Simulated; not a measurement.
# I2Zn2O8H2, LDA: a self-consistent calculation at fixed positions

Program: an electronic-structure code (development build), plane waves with its own PAW datasets. The cell is a slab in vacuum. It was generated, and needn't be a real material.

## Input

Lengths are in Å, energies in eV and positions fractional. Keys for the starting density, mixing and convergence are left out.

```yaml
crystal:
  lattice:
    - [6.379301, 0.0, 0.0]
    - [0.020075, -6.126664, 0.0]
    - [0.0, 0.0, 21.28163611]
  atoms:
    - { symbol: I, position: [0.649904, 0.600581, 0.5394033] }
    - { symbol: I, position: [0.138253, 0.624385, 0.41297305] }
    - { symbol: Zn, position: [0.897829, 0.123666, 0.46816531] }
    - { symbol: Zn, position: [0.420804, 0.113996, 0.46921376] }
    - { symbol: O, position: [0.646888, 0.310331, 0.52683891] }
    - { symbol: O, position: [0.151446, 0.111704, 0.54793016] }
    - { symbol: O, position: [0.423956, 0.581114, 0.58702695] }
    - { symbol: O, position: [0.932706, 0.751776, 0.44930522] }
    - { symbol: O, position: [0.434131, 0.474156, 0.4924836] }
    - { symbol: O, position: [0.944149, 0.932853, 0.56296083] }
    - { symbol: O, position: [0.150126, 0.210195, 0.41979865] }
    - { symbol: O, position: [0.64897, 0.929703, 0.45447646] }
    - { symbol: H, position: [0.142128, 0.612878, 0.58479366] }
    - { symbol: H, position: [0.641478, 0.732653, 0.45147814] }
kpoints:
  mp_grid: { grid: [3, 3, 1], shift: [0.5, 0.5, 0.0] }
magnetization:
  spin_polarized: false
scf:
  occupations: { method: fermi_dirac }
hamiltonian:
  pseudopotentials: { kind: paw }
  xc: lda
basis:
  ecutwfc: 420
efield:
  axis: 3
  dipole_correction: true
```

## Result

- Free energy: -25649.9614 eV per cell, -1832.1401 eV per atom (its zero depends on the PAW datasets)
- Energy extrapolated to zero smearing: -25649.8239 eV per cell
- Valence electrons: 108
- k-points at the start of the run: 5
- Spin: not polarised

Electrons near each atom are the smooth valence density's integral over a sphere (radii in Å: I 1.40, Zn 1.40, O 0.95, H 0.66). The spheres may overlap, only waves up to 11 Å⁻¹ are summed, and the values aren't ionic charges.

| Atom | Electrons |
|---|---|
| I 1 | 16.18 |
| I 2 | 15.54 |
| Zn 3 | 11.28 |
| Zn 4 | 11.37 |
| O 5 | 5.69 |
| O 6 | 5.27 |
| O 7 | 5.65 |
| O 8 | 5.78 |
| O 9 | 5.62 |
| O 10 | 5.25 |
| O 11 | 5.45 |
| O 12 | 5.67 |
| H 13 | 0.34 |
| H 14 | 0.64 |

Long-wave Fourier components of the smooth valence density, as its integral over the cell times exp(-iG·r), in electrons:

| h k l | d, Å | Re | Im |
|---|---|---|---|
| 0 0 1 | 21.282 | -100 | -7.50 |
| 0 0 2 | 10.641 | 79.7 | 12.7 |
| 0 0 3 | 7.094 | -51.9 | -14.3 |
| 1 0 0 | 6.379 | 0.26 | 0.89 |
| 0 1 0 | 6.127 | -3.24 | 3.24 |
| 1 0 1 | 6.111 | -5.69 | -11.5 |
| 1 0 -1 | 6.111 | 8.11 | 5.84 |
| 0 1 1 | 5.888 | 1.51 | -3.95 |
| 0 1 -1 | 5.888 | 2.05 | 0.78 |
| 1 0 2 | 5.471 | 6.58 | 22.3 |
| 1 0 -2 | 5.471 | -16.7 | -6.75 |
| 0 0 4 | 5.320 | 23.7 | 12.5 |
| 0 1 2 | 5.309 | 2.80 | 2.44 |
| 0 1 -2 | 5.309 | 0.96 | -7.94 |

This state isn't known to be the ground state.
